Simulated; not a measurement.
# Li2Er2O4, PBE: a self-consistent calculation at fixed positions

Program: an electronic-structure code (development build), plane waves with its own PAW datasets. The cell is a known structure type with other elements put in, at an estimated volume. It was generated, and needn't be a real material.

## Input

Lengths are in Å, energies in eV and positions fractional. Keys for the starting density, mixing and convergence are left out.

```yaml
crystal:
  lattice:
    - [0.0, 4.37403335, 0.0]
    - [4.37403335, 0.0, 0.0]
    - [2.18701668, 2.18701668, -5.04696156]
  atoms:
    - { symbol: Li, position: [0.5, 0.5, 0.0], spin: 0.0 }
    - { symbol: Li, position: [0.25, 0.75, 0.5], spin: 0.0 }
    - { symbol: Er, position: [0.0, 0.0, 0.0], spin: 3.0 }
    - { symbol: Er, position: [0.75, 0.25, 0.5], spin: 3.0 }
    - { symbol: O, position: [0.2234, 0.2234, 0.5532], spin: 0.0 }
    - { symbol: O, position: [0.9734, 0.4734, 0.0532], spin: 0.0 }
    - { symbol: O, position: [0.5266, 0.0266, 0.9468], spin: 0.0 }
    - { symbol: O, position: [0.7766, 0.7766, 0.4468], spin: 0.0 }
kpoints:
  mp_grid: { grid: [5, 5, 4], shift: [0.0, 0.0, 0.5] }
magnetization:
  spin_polarized: true
scf:
  occupations: { method: cold, width: 0.0859 }
hamiltonian:
  pseudopotentials: { kind: paw }
  xc: pbe
basis:
  ecutwfc: 420
```

## Result

- Free energy: -26865.6018 eV per cell, -3358.2002 eV per atom (its zero depends on the PAW datasets)
- Energy extrapolated to zero smearing: -26865.6018 eV per cell
- Valence electrons: 74
- k-points at the start of the run: 50 (the crystal's symmetry wasn't imposed)
- Spin: collinear
- Total spin moment of the cell: about 6.0 μB

Electrons near each atom are the smooth valence density's integral over a sphere (radii in Å: Li 1.40, Er 1.40, O 0.95). The spheres may overlap, only waves up to 11 Å⁻¹ are summed, and the values aren't ionic charges. The spin moments are the program's own, from other spheres that don't overlap.

| Atom | Electrons | Spin moment, μB |
|---|---|---|
| Li 1 | 2.87 | 0.00 |
| Li 2 | 2.87 | 0.00 |
| Er 3 | 20.26 | 2.88 |
| Er 4 | 20.26 | 2.88 |
| O 5 | 5.73 | 0.04 |
| O 6 | 5.73 | 0.04 |
| O 7 | 5.73 | 0.04 |
| O 8 | 5.73 | 0.04 |

Long-wave Fourier components of the smooth valence density, as its integral over the cell times exp(-iG·r), in electrons:

| h k l | d, Å | Re | Im |
|---|---|---|---|
| 0 1 1 | 4.013 | 16.5 | 16.5 |
| 1 0 1 | 4.013 | 16.5 | -16.5 |
| 0 1 0 | 4.013 | 16.5 | -16.5 |
| 1 0 0 | 4.013 | 16.5 | 16.5 |
| 0 1 2 | 2.667 | 7.50 | -7.51 |
| 1 0 2 | 2.667 | 7.51 | 7.50 |
| 0 1 -1 | 2.667 | 7.51 | 7.50 |
| 1 0 -1 | 2.667 | 7.50 | -7.51 |
| 1 1 2 | 2.637 | 14.2 | 0.00 |
| 1 -1 1 | 2.637 | 14.2 | 0.00 |
| 1 -1 -1 | 2.637 | 14.2 | 0.00 |
| 1 1 0 | 2.637 | 14.2 | 0.00 |
| 0 0 2 | 2.523 | 41.5 | 0.00 |
| 0 2 1 | 2.187 | 39.2 | 0.00 |

This state isn't known to be the ground state. An open f shell has many self-consistent states, and a run often ends in a higher one.
